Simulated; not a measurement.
# Pt8Ba8, a composed functional: a self-consistent calculation at fixed positions

Program: an electronic-structure code (development build), plane waves with its own PAW datasets. The cell is a slab in vacuum. It was generated, and needn't be a real material.

## Input

Lengths are in Å, energies in eV and positions fractional. Keys for the starting density, mixing and convergence are left out.

```yaml
crystal:
  lattice:
    - [4.860055, 0.0, 0.0]
    - [1.806142, 6.864582, 0.0]
    - [0.0, 0.0, 22.153434]
  atoms:
    - { symbol: Pt, position: [0.074685, 0.147849, 0.037116] }
    - { symbol: Pt, position: [0.29887, 0.522878, 0.185223] }
    - { symbol: Pt, position: [0.632876, 0.962063, 0.337122] }
    - { symbol: Pt, position: [0.853402, 0.307205, 0.487675] }
    - { symbol: Pt, position: [0.209435, 0.796207, 0.121321] }
    - { symbol: Pt, position: [0.479592, 0.218097, 0.261534] }
    - { symbol: Pt, position: [0.785778, 0.586366, 0.416785] }
    - { symbol: Pt, position: [0.971419, 0.989157, 0.561478] }
    - { symbol: Ba, position: [0.443224, 0.390835, 0.065696] }
    - { symbol: Ba, position: [0.738963, 0.776766, 0.20127] }
    - { symbol: Ba, position: [0.968834, 0.212525, 0.355172] }
    - { symbol: Ba, position: [0.14666, 0.638563, 0.506025] }
    - { symbol: Ba, position: [0.747341, 0.823396, 0.030085] }
    - { symbol: Ba, position: [0.95391, 0.251139, 0.17718] }
    - { symbol: Ba, position: [0.211307, 0.632668, 0.308824] }
    - { symbol: Ba, position: [0.507809, 0.004156, 0.460586] }
kpoints:
  mp_grid: { grid: [4, 3, 1], shift: [0.0, 0.5, 0.0] }
magnetization:
  spin_polarized: false
scf:
  occupations: { method: fermi_dirac }
  lower_state_search: "off"
hamiltonian:
  pseudopotentials: { kind: paw }
  xc: { exchange: slater, correlation: lyp }
basis:
  ecutwfc: 420
```

## Result

- Free energy: -142802.9868 eV per cell, -8925.1867 eV per atom (its zero depends on the PAW datasets)
- Energy extrapolated to zero smearing: -142802.8733 eV per cell
- Valence electrons: 224
- k-points at the start of the run: 7
- Spin: not polarised

Electrons near each atom are the smooth valence density's integral over a sphere (radii in Å: Pt 1.40, Ba 1.40). The spheres may overlap, only waves up to 11 Å⁻¹ are summed, and the values aren't ionic charges.

| Atom | Electrons |
|---|---|
| Pt 1 | 16.88 |
| Pt 2 | 17.39 |
| Pt 3 | 17.15 |
| Pt 4 | 17.00 |
| Pt 5 | 17.18 |
| Pt 6 | 17.12 |
| Pt 7 | 17.08 |
| Pt 8 | 16.87 |
| Ba 9 | 7.50 |
| Ba 10 | 7.51 |
| Ba 11 | 7.54 |
| Ba 12 | 7.53 |
| Ba 13 | 7.38 |
| Ba 14 | 7.49 |
| Ba 15 | 7.46 |
| Ba 16 | 7.48 |

Long-wave Fourier components of the smooth valence density, as the integral over the cell of the density times exp(-iG·r), in electrons:

| h k l | d, Å | Re | Im |
|---|---|---|---|
| 0 0 1 | 22.153 | -26.0 | -112 |
| 0 0 2 | 11.077 | 27.2 | -18.2 |
| 0 0 3 | 7.385 | -20.7 | -17.6 |
| 0 1 0 | 6.865 | 12.2 | -7.41 |
| 0 1 1 | 6.557 | -4.04 | 11.4 |
| 0 1 -1 | 6.557 | -1.49 | -4.66 |
| 0 1 2 | 5.835 | 18.5 | -6.38 |
| 0 1 -2 | 5.835 | 4.43 | -1.27 |
| 0 0 4 | 5.538 | 16.5 | -16.8 |
| 0 1 3 | 5.028 | 41.1 | 3.42 |
| 0 1 -3 | 5.028 | 17.2 | -20.6 |
| 1 0 0 | 4.700 | 19.3 | 5.24 |
| 1 0 1 | 4.598 | -16.0 | -24.0 |
| 1 0 -1 | 4.598 | -3.52 | -58.4 |

This state isn't known to be the ground state.
